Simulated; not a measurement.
# S2Au3Cs, Hartree-Fock: a self-consistent calculation at fixed positions

Program: an electronic-structure code (development build), plane waves with its own PAW datasets. The cell is strained, with displaced atoms. It was generated, and needn't be a real material.

## Input

Lengths are in Å, energies in eV and positions fractional. Keys for the starting density, mixing and convergence are left out.

```yaml
crystal:
  lattice:
    - [6.273358, -0.093362, -0.008677]
    - [-3.217533, 5.405838, -0.024778]
    - [-0.007119, -0.027583, 5.148668]
  atoms:
    - { symbol: S, position: [0.677393, 0.328246, 0.284642] }
    - { symbol: S, position: [0.329414, 0.667543, 0.688765] }
    - { symbol: Au, position: [0.504052, 0.00533, 0.99514] }
    - { symbol: Au, position: [0.001051, 0.508703, 0.988186] }
    - { symbol: Au, position: [0.495171, 0.499706, 0.012191] }
    - { symbol: Cs, position: [0.993516, 0.003962, 0.507401] }
kpoints:
  mp_grid: { grid: [2, 2, 3], shift: [0, 0, 0] }
magnetization:
  spin_polarized: false
scf:
  occupations: { method: gaussian, width: 0.1767 }
hamiltonian:
  pseudopotentials: { kind: paw }
  xc: hf
basis:
  ecutwfc: 420
```

## Result

The hybrid ran on the mesh above. Its free energy and density were then corrected to a 4×4×4 mesh, by adding the change that a PBE run showed between the two meshes.

- Free energy: -46439.7294 eV per cell, -7739.9549 eV per atom (its zero depends on the PAW datasets)
- Valence electrons: 78
- k-points at the start of the run: 8
- Spin: not polarised

Electrons near each atom are the smooth valence density's integral over a sphere (radii in Å: S 1.32, Au 1.40, Cs 1.40). The spheres may overlap, only waves up to 11 Å⁻¹ are summed, and the values aren't ionic charges.

| Atom | Electrons |
|---|---|
| S 1 | 5.61 |
| S 2 | 5.49 |
| Au 3 | 18.01 |
| Au 4 | 18.00 |
| Au 5 | 17.87 |
| Cs 6 | 6.66 |

Long-wave Fourier components of the smooth valence density, as the integral over the cell of the density times exp(-iG·r), in electrons:

| h k l | d, Å | Re | Im |
|---|---|---|---|
| 1 -1 0 | 5.484 | -15.5 | 0.14 |
| 0 1 0 | 5.357 | -14.7 | 0.11 |
| 1 0 0 | 5.343 | -14.5 | 0.15 |
| 0 0 1 | 5.148 | 39.0 | 0.51 |
| 1 -1 1 | 3.759 | -22.5 | -3.20 |
| 1 -1 -1 | 3.748 | -11.3 | 0.82 |
| 0 1 -1 | 3.732 | -11.0 | -0.77 |
| 1 0 -1 | 3.722 | -22.9 | -1.64 |
| 1 0 1 | 3.693 | -11.0 | 1.95 |
| 0 1 1 | 3.692 | -22.6 | 0.53 |
| 1 -2 0 | 3.144 | -3.55 | 0.45 |
| 2 -1 0 | 3.136 | -3.50 | -1.42 |
| 1 1 0 | 3.064 | -3.54 | 1.84 |
| 2 -2 0 | 2.742 | 33.3 | 2.27 |

This state isn't known to be the ground state.
